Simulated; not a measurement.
# NdNO3Al, a composed functional: a self-consistent calculation at fixed positions

Program: an electronic-structure code (development build), plane waves with its own PAW datasets. The cell is a crystal's, with a point defect. It was generated, and needn't be a real material.

## Input

Lengths are in Å, energies in eV and positions fractional. Keys for the starting density, mixing and convergence are left out.

```yaml
crystal:
  lattice:
    - [-0.089999, 3.552986, 0.073554]
    - [3.801467, -0.089999, -0.001315]
    - [1.857958, 1.607103, -6.380954]
  atoms:
    - { symbol: Nd, position: [0.643158, 0.682206, 0.692744] }
    - { symbol: "N", position: [0.182495, 0.164533, 0.662002] }
    - { symbol: O, position: [0.526663, 0.014005, 0.987915] }
    - { symbol: O, position: [0.017974, 0.51688, 0.974842] }
    - { symbol: Al, position: [0.997586, 0.983393, 0.012778] }
    - { symbol: O, position: [0.851044, 0.836141, 0.332339] }
kpoints:
  mp_grid: { grid: [5, 5, 3], shift: [0.5, 0.5, 0.0] }
magnetization:
  spin_polarized: false
scf:
  occupations: { method: methfessel_paxton, width: 0.2094 }
  lower_state_search: standard
hamiltonian:
  pseudopotentials: { kind: paw }
  xc: { exchange: r2scan, correlation: pbe }
total_charge: -1
basis:
  ecutwfc: 500
```

## Result

- Free energy: -9968.7014 eV per cell, -1661.4502 eV per atom (its zero depends on the PAW datasets)
- Energy extrapolated to zero smearing: -9968.7013 eV per cell
- Valence electrons: 41
- k-points at the start of the run: 38
- Spin: not polarised

Electrons near each atom are the smooth valence density's integral over a sphere (radii in Å: Nd 1.40, N 1.02, O 0.95, Al 1.40). The spheres may overlap, only waves up to 11 Å⁻¹ are summed, and the values aren't ionic charges.

| Atom | Electrons |
|---|---|
| Nd 1 | 11.50 |
| N 2 | 4.69 |
| O 3 | 5.87 |
| O 4 | 5.79 |
| Al 5 | 3.92 |
| O 6 | 5.56 |

Long-wave Fourier components of the smooth valence density, as its integral over the cell times exp(-iG·r), in electrons:

| h k l | d, Å | Re | Im |
|---|---|---|---|
| 0 0 1 | 6.413 | 4.02 | 10.8 |
| 0 1 0 | 3.643 | 2.14 | 8.33 |
| 0 1 1 | 3.641 | -0.56 | -6.75 |
| 1 0 0 | 3.455 | 0.45 | 6.64 |
| 1 0 1 | 3.385 | 0.91 | -6.97 |
| 0 0 2 | 3.207 | 0.43 | -1.58 |
| 0 1 -1 | 2.841 | -1.17 | 1.01 |
| 0 1 2 | 2.838 | -1.71 | -3.32 |
| 1 0 -1 | 2.786 | -1.64 | 2.60 |
| 1 0 2 | 2.678 | -1.71 | 0.52 |
| 1 -1 0 | 2.658 | 4.28 | 0.93 |
| 1 1 1 | 2.531 | 3.99 | -0.22 |
| 1 -1 -1 | 2.482 | -11.6 | -2.30 |
| 1 -1 1 | 2.430 | -13.7 | 2.73 |

This state isn't known to be the ground state.
